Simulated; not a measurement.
# Ba2W2P2F2, HSE06: a self-consistent calculation at fixed positions

Program: an electronic-structure code (development build), plane waves with its own PAW datasets. The cell is a known structure type with other elements put in, at an estimated volume. It was generated, and needn't be a real material.

## Input

Lengths are in Å, energies in eV and positions fractional. Keys for the starting density, mixing and convergence are left out.

```yaml
crystal:
  lattice:
    - [4.163607, 0.0, 0.0]
    - [0.0, 4.163607, 0.0]
    - [0.0, 0.0, 9.468381]
  atoms:
    - { symbol: Ba, position: [0.25, 0.25, 0.33343] }
    - { symbol: Ba, position: [0.75, 0.75, 0.66657] }
    - { symbol: W, position: [0.25, 0.75, 0.0] }
    - { symbol: W, position: [0.75, 0.25, 0.0] }
    - { symbol: P, position: [0.75, 0.75, 0.1444] }
    - { symbol: P, position: [0.25, 0.25, 0.8556] }
    - { symbol: F, position: [0.25, 0.75, 0.5] }
    - { symbol: F, position: [0.75, 0.25, 0.5] }
kpoints:
  mp_grid: { grid: [3, 3, 1], shift: [0, 0, 0] }
magnetization:
  spin_polarized: false
scf:
  occupations: { method: fermi_dirac, width: 0.1078 }
hamiltonian:
  pseudopotentials: { kind: paw }
  xc: hse06
basis:
  ecutwfc: 420
```

## Result

The hybrid ran on the mesh above. Its free energy and density were then corrected to a 4×4×2 mesh, by adding the change that a PBE run showed between the two meshes.

- Free energy: -35816.7464 eV per cell, -4477.0933 eV per atom (its zero depends on the PAW datasets)
- Valence electrons: 72
- k-points at the start of the run: 3
- Spin: not polarised

Electrons near each atom are the smooth valence density's integral over a sphere (radii in Å: Ba 1.40, W 1.40, P 1.39, F 0.96). The spheres may overlap, only waves up to 11 Å⁻¹ are summed, and the values aren't ionic charges.

| Atom | Electrons |
|---|---|
| Ba 1 | 7.38 |
| Ba 2 | 7.38 |
| W 3 | 12.49 |
| W 4 | 12.49 |
| P 5 | 4.91 |
| P 6 | 4.91 |
| F 7 | 6.76 |
| F 8 | 6.76 |

Long-wave Fourier components of the smooth valence density, as its integral over the cell times exp(-iG·r), in electrons:

| h k l | d, Å | Re | Im |
|---|---|---|---|
| 0 0 1 | 9.468 | 9.11 | 0.00 |
| 0 0 2 | 4.734 | 26.1 | 0.00 |
| 0 1 1 | 3.811 | -4.23 | 0.00 |
| 0 1 -1 | 3.811 | 4.23 | 0.00 |
| 1 0 1 | 3.811 | -4.23 | 0.00 |
| 1 0 -1 | 3.811 | 4.23 | 0.00 |
| 0 0 3 | 3.156 | 7.67 | 0.00 |
| 0 1 2 | 3.127 | 10.1 | 0.00 |
| 0 1 -2 | 3.127 | -10.1 | 0.00 |
| 1 0 2 | 3.127 | 10.1 | 0.00 |
| 1 0 -2 | 3.127 | -10.1 | 0.00 |
| 1 1 0 | 2.944 | 15.2 | 0.00 |
| 1 -1 0 | 2.944 | -15.2 | 0.00 |
| 1 1 1 | 2.811 | 4.00 | 0.00 |

This state isn't known to be the ground state.
